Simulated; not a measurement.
# Co4Sn2Mn2, PBE: a self-consistent calculation at fixed positions

Program: an electronic-structure code (development build), plane waves with its own PAW datasets. The cell is a known structure type with other elements put in, at an estimated volume. It was generated, and needn't be a real material.

## Input

Lengths are in Å, energies in eV and positions fractional. Keys for the starting density, mixing and convergence are left out.

```yaml
crystal:
  lattice:
    - [3.058564, 3.058564, 6.117128]
    - [6.117128, 3.058564, 3.058564]
    - [3.058564, 6.117128, 3.058564]
  atoms:
    - { symbol: Co, position: [0.125, 0.125, 0.125], spin: 3, spin_axis: [0.42426, 0.70711, 0.56569] }
    - { symbol: Co, position: [0.625, 0.625, 0.625], spin: 3, spin_axis: [-0.31623, -0.94868, 0.0] }
    - { symbol: Co, position: [0.375, 0.375, 0.375], spin: 3, spin_axis: [0.42426, 0.70711, 0.56569] }
    - { symbol: Co, position: [0.875, 0.875, 0.875], spin: 3, spin_axis: [-0.31623, -0.94868, 0.0] }
    - { symbol: Sn, position: [0.25, 0.25, 0.25] }
    - { symbol: Sn, position: [0.75, 0.75, 0.75] }
    - { symbol: Mn, position: [0.0, 0.0, 0.0], spin: 4.5, spin_axis: [0.42426, 0.70711, 0.56569] }
    - { symbol: Mn, position: [0.5, 0.5, 0.5], spin: 4.5, spin_axis: [-0.31623, -0.94868, 0.0] }
kpoints:
  mp_grid: { grid: [5, 5, 5], shift: [0.5, 0.5, 0.5] }
magnetization:
  noncollinear: true
  spin_orbit: false
scf:
  occupations: { method: cold, width: 0.03 }
hamiltonian:
  pseudopotentials: { kind: paw }
  xc: pbe
basis:
  ecutwfc: 420
```

## Result

- Free energy: -40351.2079 eV per cell, -5043.9010 eV per atom (its zero depends on the PAW datasets)
- Energy extrapolated to zero smearing: -40351.2077 eV per cell
- Valence electrons: 126
- k-points at the start of the run: 19
- Spin: spinor wavefunctions
- Total spin moment of the cell: about (1.8, -3.9, 9.2) μB

Electrons near each atom are the smooth valence density's integral over a sphere (radii in Å: Co 1.39, Sn 1.40, Mn 1.40). The spheres may overlap, only waves up to 11 Å⁻¹ are summed, and the values aren't ionic charges. The spin moments are the program's own, under a smooth weight round each atom that overlaps its neighbours', so an atom can show some of a neighbour's spin and they needn't add up to the total.

| Atom | Electrons | Spin moment (x, y, z), μB |
|---|---|---|
| Co 1 | 16.64 | 0.16, -0.36, 0.85 |
| Co 2 | 16.64 | 0.16, -0.36, 0.85 |
| Co 3 | 16.64 | 0.16, -0.36, 0.85 |
| Co 4 | 16.64 | 0.16, -0.36, 0.85 |
| Sn 5 | 12.56 | -0.01, 0.02, -0.04 |
| Sn 6 | 12.56 | -0.01, 0.02, -0.04 |
| Mn 7 | 14.42 | 0.53, -1.18, 2.78 |
| Mn 8 | 14.42 | 0.53, -1.19, 2.78 |

Long-wave Fourier components of the smooth valence density, as its integral over the cell times exp(-iG·r), in electrons:

| h k l | d, Å | Re | Im |
|---|---|---|---|
| 1 0 1 | 3.532 | 4.21 | 0.00 |
| 0 1 1 | 3.532 | 4.21 | 0.00 |
| 2 2 2 | 3.532 | 4.21 | 0.00 |
| 1 1 0 | 3.532 | 4.21 | 0.00 |
| 1 2 1 | 3.059 | -13.4 | 0.00 |
| 1 1 2 | 3.059 | -13.4 | 0.00 |
| 2 1 1 | 3.059 | -13.4 | 0.00 |
| 1 -1 0 | 2.163 | 68.4 | 0.00 |
| 2 3 3 | 2.163 | 68.4 | 0.00 |
| 3 2 3 | 2.163 | 68.4 | 0.00 |
| 3 3 2 | 2.163 | 68.4 | 0.00 |
| 0 1 -1 | 2.163 | 68.4 | 0.00 |
| 1 0 -1 | 2.163 | 68.4 | 0.00 |
| 2 1 3 | 1.844 | 4.44 | 0.00 |

This state isn't known to be the ground state.
